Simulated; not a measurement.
# Sn2Cd2P4, a composed functional: a self-consistent calculation at fixed positions

Program: an electronic-structure code (development build), plane waves with its own PAW datasets. The cell is a known structure type with other elements put in, at an estimated volume. It was generated, and needn't be a real material.

## Input

Lengths are in Å, energies in eV and positions fractional. Keys for the starting density, mixing and convergence are left out.

```yaml
crystal:
  lattice:
    - [0.0, 5.866248, 0.0]
    - [5.866248, 0.0, 0.0]
    - [2.933124, 2.933124, -5.502803]
  atoms:
    - { symbol: Sn, position: [0.5, 0.5, 0.0] }
    - { symbol: Sn, position: [0.25, 0.75, 0.5] }
    - { symbol: Cd, position: [0.0, 0.0, 0.0] }
    - { symbol: Cd, position: [0.75, 0.25, 0.5] }
    - { symbol: P, position: [0.375, 0.4089, 0.75] }
    - { symbol: P, position: [0.5911, 0.125, 0.25] }
    - { symbol: P, position: [0.875, 0.8411, 0.75] }
    - { symbol: P, position: [0.1589, 0.625, 0.25] }
kpoints:
  mp_grid: { grid: [4, 4, 3], shift: [0.0, 0.0, 0.5] }
magnetization:
  spin_polarized: false
scf:
  occupations: { method: cold, width: 0.0286 }
  lower_state_search: "off"
hamiltonian:
  pseudopotentials: { kind: paw }
  xc:
    exchange: { pbe: { weight: 1.0, kappa: 1.295, mu: 0.115 } }
    correlation: pbe
basis:
  ecutwfc: 420
```

## Result

- Free energy: -31154.4527 eV per cell, -3894.3066 eV per atom (its zero depends on the PAW datasets)
- Energy extrapolated to zero smearing: -31154.4527 eV per cell
- Valence electrons: 88
- k-points at the start of the run: 17
- Spin: not polarised

Electrons near each atom are the smooth valence density's integral over a sphere (radii in Å: Sn 1.40, Cd 1.40, P 1.39). The spheres may overlap, only waves up to 11 Å⁻¹ are summed, and the values aren't ionic charges.

| Atom | Electrons |
|---|---|
| Sn 1 | 12.64 |
| Sn 2 | 12.64 |
| Cd 3 | 18.78 |
| Cd 4 | 18.78 |
| P 5 | 4.70 |
| P 6 | 4.70 |
| P 7 | 4.70 |
| P 8 | 4.70 |

Long-wave Fourier components of the smooth valence density, as its integral over the cell times exp(-iG·r), in electrons:

| h k l | d, Å | Re | Im |
|---|---|---|---|
| 0 1 0 | 5.177 | 4.88 | -4.88 |
| 0 1 1 | 5.177 | 4.88 | 4.88 |
| 1 0 0 | 5.177 | 4.88 | 4.88 |
| 1 0 1 | 5.177 | 4.88 | -4.88 |
| 1 1 0 | 3.312 | 46.1 | 8.60 |
| 1 1 2 | 3.312 | 46.1 | -8.60 |
| 1 -1 1 | 3.312 | 46.1 | 8.60 |
| 1 -1 -1 | 3.312 | 46.1 | -8.60 |
| 0 1 2 | 3.110 | 6.04 | -6.04 |
| 0 1 -1 | 3.110 | 6.04 | 6.04 |
| 1 0 2 | 3.110 | 6.04 | 6.04 |
| 1 0 -1 | 3.110 | 6.04 | -6.04 |
| 0 2 1 | 2.933 | 36.0 | 0.00 |
| 2 0 1 | 2.933 | 36.0 | 0.00 |

This state isn't known to be the ground state.
